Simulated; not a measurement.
# Sr2Sn2Hg2S8, PBE: a self-consistent calculation at fixed positions

Program: an electronic-structure code (development build), plane waves with its own PAW datasets. The cell is a known structure type with other elements put in, at an estimated volume. It was generated, and needn't be a real material.

## Input

Lengths are in Å, energies in eV and positions fractional. Keys for the starting density, mixing and convergence are left out.

```yaml
crystal:
  lattice:
    - [-10.609539, 0.0, 0.0]
    - [0.0, -5.259786, 3.24904]
    - [0.0, 5.259786, 3.24904]
  atoms:
    - { symbol: Sr, position: [0.0, 0.2532, 0.2532] }
    - { symbol: Sr, position: [0.5, 0.2532, 0.2532] }
    - { symbol: Sn, position: [0.75, 0.5194, 0.9558] }
    - { symbol: Sn, position: [0.25, 0.9558, 0.5194] }
    - { symbol: Hg, position: [0.75, 0.86097, 0.52687] }
    - { symbol: Hg, position: [0.25, 0.52687, 0.86097] }
    - { symbol: S, position: [0.92374, 0.72152, 0.18248] }
    - { symbol: S, position: [0.07626, 0.18248, 0.72152] }
    - { symbol: S, position: [0.57626, 0.72152, 0.18248] }
    - { symbol: S, position: [0.42374, 0.18248, 0.72152] }
    - { symbol: S, position: [0.75, 0.1446, 0.9624] }
    - { symbol: S, position: [0.25, 0.9624, 0.1446] }
    - { symbol: S, position: [0.75, 0.4286, 0.5574] }
    - { symbol: S, position: [0.25, 0.5574, 0.4286] }
kpoints:
  mp_grid: { grid: [2, 3, 3], shift: [0.5, 0.5, 0.5] }
magnetization:
  spin_polarized: false
scf:
  occupations: { method: methfessel_paxton, width: 0.0177 }
  lower_state_search: "off"
hamiltonian:
  pseudopotentials: { kind: paw }
  xc: pbe
basis:
  ecutwfc: 420
```

## Result

- Free energy: -53991.0988 eV per cell, -3856.5071 eV per atom (its zero depends on the PAW datasets)
- Energy extrapolated to zero smearing: -53991.0988 eV per cell
- Valence electrons: 136
- k-points at the start of the run: 4
- Spin: not polarised

Electrons near each atom are the smooth valence density's integral over a sphere (radii in Å: Sr 1.40, Sn 1.40, Hg 1.40, S 1.32). The spheres may overlap, only waves up to 11 Å⁻¹ are summed, and the values aren't ionic charges.

| Atom | Electrons |
|---|---|
| Sr 1 | 7.95 |
| Sr 2 | 7.95 |
| Sn 3 | 12.68 |
| Sn 4 | 12.68 |
| Hg 5 | 18.55 |
| Hg 6 | 18.55 |
| S 7 | 5.37 |
| S 8 | 5.37 |
| S 9 | 5.37 |
| S 10 | 5.37 |
| S 11 | 5.43 |
| S 12 | 5.43 |
| S 13 | 5.42 |
| S 14 | 5.42 |

Long-wave Fourier components of the smooth valence density, as its integral over the cell times exp(-iG·r), in electrons:

| h k l | d, Å | Re | Im |
|---|---|---|---|
| 0 0 1 | 5.528 | -5.50 | 3.21 |
| 0 1 0 | 5.528 | -5.50 | 3.21 |
| 2 0 0 | 5.305 | -49.7 | 0.00 |
| 0 1 -1 | 5.260 | -31.0 | 0.00 |
| 1 0 1 | 4.903 | 7.92 | -1.57 |
| 1 0 -1 | 4.903 | -7.92 | -1.57 |
| 1 1 0 | 4.903 | -7.92 | 1.57 |
| 1 -1 0 | 4.903 | 7.92 | 1.57 |
| 1 1 -1 | 4.713 | 19.2 | 0.00 |
| 1 -1 1 | 4.713 | -19.2 | 0.00 |
| 2 0 1 | 3.828 | 7.10 | -26.6 |
| 2 0 -1 | 3.828 | 7.10 | 26.6 |
| 2 1 0 | 3.828 | 7.10 | -26.6 |
| 2 -1 0 | 3.828 | 7.10 | 26.6 |

This state isn't known to be the ground state.
